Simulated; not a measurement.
# F4S4Hg6, PBE: a self-consistent calculation at fixed positions

Program: an electronic-structure code (development build), plane waves with its own PAW datasets. The cell is strained, with displaced atoms. It was generated, and needn't be a real material.

## Input

Lengths are in Å, energies in eV and positions fractional. Keys for the starting density, mixing and convergence are left out.

```yaml
crystal:
  lattice:
    - [-4.248944, 4.129189, 4.107523]
    - [4.19386, -4.066744, 3.989993]
    - [4.260713, 4.078513, -4.045078]
  atoms:
    - { symbol: F, position: [0.036045, 0.084733, 0.050127] }
    - { symbol: F, position: [0.475987, 0.983413, 0.421273] }
    - { symbol: F, position: [0.437439, 0.487784, 0.007191] }
    - { symbol: F, position: [0.984482, 0.412347, 0.495306] }
    - { symbol: S, position: [0.605, 0.582361, 0.578224] }
    - { symbol: S, position: [0.473241, 0.978005, 0.900183] }
    - { symbol: S, position: [0.925574, 0.524549, 0.976901] }
    - { symbol: S, position: [0.998102, 0.930995, 0.466418] }
    - { symbol: Hg, position: [0.232449, 0.591602, 0.302791] }
    - { symbol: Hg, position: [0.777614, 0.949974, 0.173364] }
    - { symbol: Hg, position: [0.328655, 0.263703, 0.569329] }
    - { symbol: Hg, position: [0.17493, 0.726367, 0.884064] }
    - { symbol: Hg, position: [0.562456, 0.322778, 0.255473] }
    - { symbol: Hg, position: [0.903072, 0.166473, 0.72469] }
kpoints:
  mp_grid: { grid: [3, 3, 3], shift: [0.0, 0.0, 0.5] }
magnetization:
  spin_polarized: false
scf:
  occupations: { method: fermi_dirac }
  lower_state_search: "off"
hamiltonian:
  pseudopotentials: { kind: paw }
  xc: pbe
basis:
  ecutwfc: 420
```

## Result

- Free energy: -89720.6539 eV per cell, -6408.6181 eV per atom (its zero depends on the PAW datasets)
- Energy extrapolated to zero smearing: -89720.6539 eV per cell
- Valence electrons: 172
- k-points at the start of the run: 14
- Spin: not polarised

Electrons near each atom are the smooth valence density's integral over a sphere (radii in Å: F 0.96, S 1.32, Hg 1.40). The spheres may overlap, only waves up to 11 Å⁻¹ are summed, and the values aren't ionic charges.

| Atom | Electrons |
|---|---|
| F 1 | 6.63 |
| F 2 | 6.63 |
| F 3 | 6.61 |
| F 4 | 6.63 |
| S 5 | 5.33 |
| S 6 | 5.45 |
| S 7 | 5.41 |
| S 8 | 5.49 |
| Hg 9 | 18.47 |
| Hg 10 | 18.66 |
| Hg 11 | 18.60 |
| Hg 12 | 18.81 |
| Hg 13 | 18.51 |
| Hg 14 | 18.42 |

Long-wave Fourier components of the smooth valence density, as its integral over the cell times exp(-iG·r), in electrons:

| h k l | d, Å | Re | Im |
|---|---|---|---|
| 0 0 1 | 5.897 | -3.51 | -14.1 |
| 1 0 -1 | 5.887 | 0.49 | -14.5 |
| 1 -1 0 | 5.880 | -3.21 | 17.5 |
| 0 1 0 | 5.809 | -0.84 | -16.8 |
| 1 0 0 | 5.808 | 3.63 | -14.4 |
| 0 1 -1 | 5.720 | 1.12 | 19.3 |
| 1 -1 -1 | 4.227 | -7.10 | 7.27 |
| 1 -1 1 | 4.104 | -7.48 | -0.46 |
| 1 1 -1 | 4.048 | -9.94 | 6.29 |
| 2 -1 -1 | 3.430 | -18.6 | 31.9 |
| 1 0 -2 | 3.418 | -24.8 | -19.4 |
| 0 1 1 | 3.406 | 11.8 | 27.7 |
| 1 -2 0 | 3.381 | 17.9 | 41.6 |
| 2 -1 0 | 3.381 | -22.0 | 41.3 |

This state isn't known to be the ground state.
